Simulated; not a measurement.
# Ga2Y2, r2SCAN: a self-consistent calculation at fixed positions

Program: an electronic-structure code (development build), plane waves with its own PAW datasets. The cell is a crystal's, with a point defect. It was generated, and needn't be a real material.

## Input

Lengths are in Å, energies in eV and positions fractional. Keys for the starting density, mixing and convergence are left out.

```yaml
crystal:
  lattice:
    - [4.439383, -6.7e-05, -0.032397]
    - [2.219776, -5.472218, -0.130118]
    - [0.030672, -0.08545, -4.053125]
  atoms:
    - { symbol: Ga, position: [0.124839, 0.726443, 0.746776] }
    - { symbol: "Y", position: [0.859921, 0.268447, 0.24927] }
    - { symbol: Ga, position: [0.425116, 0.175341, 0.744715] }
    - { symbol: "Y", position: [0.586507, 0.844369, 0.246672] }
kpoints:
  mp_grid: { grid: [5, 4, 5], shift: [0.0, 0.5, 0.0] }
magnetization:
  spin_polarized: false
scf:
  occupations: { method: gaussian, width: 0.032 }
  lower_state_search: "off"
hamiltonian:
  pseudopotentials: { kind: paw }
  xc: r2scan
basis:
  ecutwfc: 500
```

## Result

- Free energy: -15300.4264 eV per cell, -3825.1066 eV per atom (its zero depends on the PAW datasets)
- Energy extrapolated to zero smearing: -15300.4255 eV per cell
- Valence electrons: 48
- k-points at the start of the run: 50
- Spin: not polarised

Electrons near each atom are the smooth valence density's integral over a sphere (radii in Å: Ga 1.40, Y 1.40). The spheres may overlap, only waves up to 11 Å⁻¹ are summed, and the values aren't ionic charges.

| Atom | Electrons |
|---|---|
| Ga 1 | 11.86 |
| Y 2 | 8.86 |
| Ga 3 | 12.18 |
| Y 4 | 9.04 |

Long-wave Fourier components of the smooth valence density, as its integral over the cell times exp(-iG·r), in electrons:

| h k l | d, Å | Re | Im |
|---|---|---|---|
| 0 1 0 | 5.469 | 7.34 | -0.25 |
| 1 0 0 | 4.114 | -3.59 | -3.23 |
| 1 1 0 | 4.112 | -3.87 | 6.78 |
| 0 0 1 | 4.050 | -0.38 | 7.04 |
| 0 1 1 | 3.322 | -1.97 | 0.41 |
| 0 1 -1 | 3.191 | 1.80 | -0.15 |
| 1 1 1 | 2.929 | -18.1 | -1.20 |
| 1 0 -1 | 2.889 | -16.5 | 0.87 |
| 1 0 1 | 2.883 | 16.6 | -0.20 |
| 1 1 -1 | 2.844 | 17.7 | 0.44 |
| 1 -1 0 | 2.818 | -11.3 | -6.61 |
| 1 2 0 | 2.817 | -10.9 | 5.14 |
| 0 2 0 | 2.734 | -19.7 | -4.17 |
| 1 2 1 | 2.359 | -17.3 | -2.41 |

This state isn't known to be the ground state.
